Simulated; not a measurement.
# H4O8Se2, r2SCAN: a self-consistent calculation at fixed positions

Program: an electronic-structure code (development build), plane waves with its own PAW datasets. The cell is a known structure type with other elements put in, at an estimated volume. It was generated, and needn't be a real material.

## Input

Lengths are in Å, energies in eV and positions fractional. Keys for the starting density, mixing and convergence are left out.

```yaml
crystal:
  lattice:
    - [4.161411, 2.576504, 0.0]
    - [4.161411, -2.576504, 0.0]
    - [-0.958529, -2.576504, -8.580195]
  atoms:
    - { symbol: H, position: [0.3394, 0.8033, 0.8539] }
    - { symbol: H, position: [0.8428, 0.5145, 0.6461] }
    - { symbol: H, position: [0.6606, 0.1967, 0.1461] }
    - { symbol: H, position: [0.1572, 0.4855, 0.3539] }
    - { symbol: O, position: [0.6008, 0.908, 0.8256] }
    - { symbol: O, position: [0.7664, 0.2248, 0.6744] }
    - { symbol: O, position: [0.3992, 0.092, 0.1744] }
    - { symbol: O, position: [0.2336, 0.7752, 0.3256] }
    - { symbol: Se, position: [0.8261, 0.9239, 0.75] }
    - { symbol: Se, position: [0.1739, 0.0761, 0.25] }
    - { symbol: O, position: [0.167, 0.7551, 0.8797] }
    - { symbol: O, position: [0.8652, 0.7127, 0.6203] }
    - { symbol: O, position: [0.833, 0.2449, 0.1203] }
    - { symbol: O, position: [0.1348, 0.2873, 0.3797] }
kpoints:
  mp_grid: { grid: [4, 4, 2], shift: [0.5, 0.0, 0.0] }
magnetization:
  spin_polarized: false
scf:
  occupations: { method: fermi_dirac }
  lower_state_search: "off"
hamiltonian:
  pseudopotentials: { kind: paw }
  xc: r2scan
basis:
  ecutwfc: 500
```

## Result

- Free energy: -15554.0491 eV per cell, -1111.0035 eV per atom (its zero depends on the PAW datasets)
- Energy extrapolated to zero smearing: -15554.0491 eV per cell
- Valence electrons: 84
- k-points at the start of the run: 16
- Spin: not polarised

Electrons near each atom are the smooth valence density's integral over a sphere (radii in Å: H 0.66, O 0.95, Se 1.40). The spheres may overlap, only waves up to 11 Å⁻¹ are summed, and the values aren't ionic charges.

| Atom | Electrons |
|---|---|
| H 1 | 0.86 |
| H 2 | 0.86 |
| H 3 | 0.86 |
| H 4 | 0.86 |
| O 5 | 6.15 |
| O 6 | 6.15 |
| O 7 | 6.15 |
| O 8 | 6.15 |
| Se 9 | 20.62 |
| Se 10 | 20.62 |
| O 11 | 6.05 |
| O 12 | 6.05 |
| O 13 | 6.05 |
| O 14 | 6.05 |

Long-wave Fourier components of the smooth valence density, as its integral over the cell times exp(-iG·r), in electrons:

| h k l | d, Å | Re | Im |
|---|---|---|---|
| 0 1 0 | 4.299 | 29.7 | 0.00 |
| 1 0 -1 | 4.299 | 29.7 | 0.00 |
| 0 0 2 | 4.290 | -36.5 | 0.00 |
| 0 1 1 | 4.180 | -16.0 | 0.00 |
| 1 0 0 | 4.180 | 16.0 | 0.00 |
| 1 1 -1 | 3.899 | 34.8 | 0.00 |
| 0 1 -1 | 3.577 | 26.7 | 0.00 |
| 1 0 -2 | 3.577 | -26.7 | 0.00 |
| 1 1 1 | 3.574 | -24.7 | 0.00 |
| 0 1 2 | 3.380 | -38.6 | 0.00 |
| 1 0 1 | 3.380 | -38.6 | 0.00 |
| 0 1 -2 | 2.780 | -11.0 | 0.00 |
| 1 0 -3 | 2.780 | -11.0 | 0.00 |
| 0 1 3 | 2.626 | -12.3 | 0.00 |

This state isn't known to be the ground state.
